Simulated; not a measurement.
# YbGe2I2, r2SCAN: a self-consistent calculation at fixed positions

Program: an electronic-structure code (development build), plane waves with its own PAW datasets. The cell is a known structure type with other elements put in, then strained and with its atoms displaced. It was generated, and needn't be a real material.

## Input

Lengths are in Å, energies in eV and positions fractional. Keys for the starting density, mixing and convergence are left out.

```yaml
crystal:
  lattice:
    - [-0.004193, 5.019918, -0.016347]
    - [5.038282, -0.004193, 0.00933]
    - [2.506154, 2.526943, -5.836563]
  atoms:
    - { symbol: Yb, position: [0.93222, 0.020576, 0.989755] }
    - { symbol: Ge, position: [0.418458, 0.390469, 0.248774] }
    - { symbol: Ge, position: [0.640572, 0.642599, 0.744855] }
    - { symbol: I, position: [0.817417, 0.252449, 0.495978] }
    - { symbol: I, position: [0.227116, 0.743551, 0.532485] }
kpoints:
  mp_grid: { grid: [4, 4, 3], shift: [0.5, 0.0, 0.5] }
magnetization:
  spin_polarized: false
scf:
  occupations: { method: gaussian, width: 0.046 }
  lower_state_search: "off"
hamiltonian:
  pseudopotentials: { kind: paw }
  xc: r2scan
basis:
  ecutwfc: 500
```

## Result

- Free energy: -37465.5759 eV per cell, -7493.1152 eV per atom (its zero depends on the PAW datasets)
- Energy extrapolated to zero smearing: -37465.5734 eV per cell
- Valence electrons: 86
- k-points at the start of the run: 24
- Spin: not polarised

Electrons near each atom are the smooth valence density's integral over a sphere (radii in Å: Yb 1.40, Ge 1.40, I 1.40). The spheres may overlap, only waves up to 11 Å⁻¹ are summed, and the values aren't ionic charges.

| Atom | Electrons |
|---|---|
| Yb 1 | 21.90 |
| Ge 2 | 12.66 |
| Ge 3 | 12.73 |
| I 4 | 15.15 |
| I 5 | 15.15 |

Long-wave Fourier components of the smooth valence density, as its integral over the cell times exp(-iG·r), in electrons:

| h k l | d, Å | Re | Im |
|---|---|---|---|
| 0 0 1 | 5.833 | -7.88 | 3.93 |
| 0 1 0 | 4.632 | 2.56 | -0.86 |
| 1 0 1 | 4.622 | -1.53 | 12.9 |
| 0 1 1 | 4.619 | 1.09 | 0.27 |
| 1 0 0 | 4.600 | 7.70 | 10.5 |
| 1 -1 0 | 3.559 | 14.1 | 11.1 |
| 1 1 1 | 3.553 | 14.9 | 5.63 |
| 0 1 -1 | 3.084 | 33.3 | -4.65 |
| 1 0 2 | 3.084 | 30.3 | 6.33 |
| 0 1 2 | 3.073 | 34.8 | -1.56 |
| 1 0 -1 | 3.064 | 20.0 | 3.70 |
| 1 -1 1 | 3.048 | 31.1 | 4.95 |
| 1 1 2 | 3.037 | 32.5 | 1.24 |
| 1 1 0 | 3.032 | 36.6 | 1.92 |

This state isn't known to be the ground state.
